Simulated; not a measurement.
# Lu2Rh4, r2SCAN: a self-consistent calculation at fixed positions

Program: an electronic-structure code (development build), plane waves with its own PAW datasets. The cell matches entry 1537903 of the Crystallography Open Database, at 0.989 times its volume per atom.

## Input

Lengths are in Å, energies in eV and positions fractional. Keys for the starting density, mixing and convergence are left out.

```yaml
crystal:
  lattice:
    - [0.0, 3.69723023, 3.69723023]
    - [3.69723023, 0.0, 3.69723023]
    - [3.69723023, 3.69723023, 0.0]
  atoms:
    - { symbol: Lu, position: [0.0, 0.0, 0.0] }
    - { symbol: Lu, position: [0.25, 0.25, 0.25] }
    - { symbol: Rh, position: [0.625, 0.625, 0.625] }
    - { symbol: Rh, position: [0.125, 0.625, 0.625] }
    - { symbol: Rh, position: [0.625, 0.625, 0.125] }
    - { symbol: Rh, position: [0.625, 0.125, 0.625] }
kpoints:
  mp_grid: { grid: [4, 4, 4], shift: [0.0, 0.0, 0.0] }
magnetization:
  spin_polarized: false
scf:
  occupations: { method: cold, width: 0.0207 }
  lower_state_search: "off"
hamiltonian:
  pseudopotentials: { kind: paw }
  xc: r2scan
basis:
  ecutwfc: 500
```

## Result

- Free energy: -55153.1095 eV per cell, -9192.1849 eV per atom (its zero depends on the PAW datasets)
- Energy extrapolated to zero smearing: -55153.1093 eV per cell
- Valence electrons: 118
- k-points at the start of the run: 8
- Spin: not polarised

Electrons near each atom are the smooth valence density's integral over a sphere (radii in Å: Lu 1.40, Rh 1.40). The spheres may overlap, only waves up to 11 Å⁻¹ are summed, and the values aren't ionic charges.

| Atom | Electrons |
|---|---|
| Lu 1 | 22.93 |
| Lu 2 | 22.93 |
| Rh 3 | 16.51 |
| Rh 4 | 16.51 |
| Rh 5 | 16.51 |
| Rh 6 | 16.51 |

Long-wave Fourier components of the smooth valence density, as the integral over the cell of the density times exp(-iG·r), in electrons:

| h k l | d, Å | Re | Im |
|---|---|---|---|
| 0 1 0 | 4.269 | 1.29 | -1.29 |
| 1 0 0 | 4.269 | 1.29 | -1.29 |
| 1 1 1 | 4.269 | 1.29 | 1.29 |
| 0 0 1 | 4.269 | 1.29 | -1.29 |
| 0 1 -1 | 2.614 | 31.3 | 0.00 |
| 1 0 -1 | 2.614 | 31.3 | 0.00 |
| 1 -1 0 | 2.614 | 31.3 | 0.00 |
| 1 1 2 | 2.614 | 31.3 | 0.00 |
| 1 2 1 | 2.614 | 31.3 | 0.00 |
| 2 1 1 | 2.614 | 31.3 | 0.00 |
| 0 2 1 | 2.229 | 25.0 | 25.0 |
| 1 2 0 | 2.229 | 25.0 | 25.0 |
| 2 0 1 | 2.229 | 25.0 | 25.0 |
| 2 1 0 | 2.229 | 25.0 | 25.0 |

This state isn't known to be the ground state.
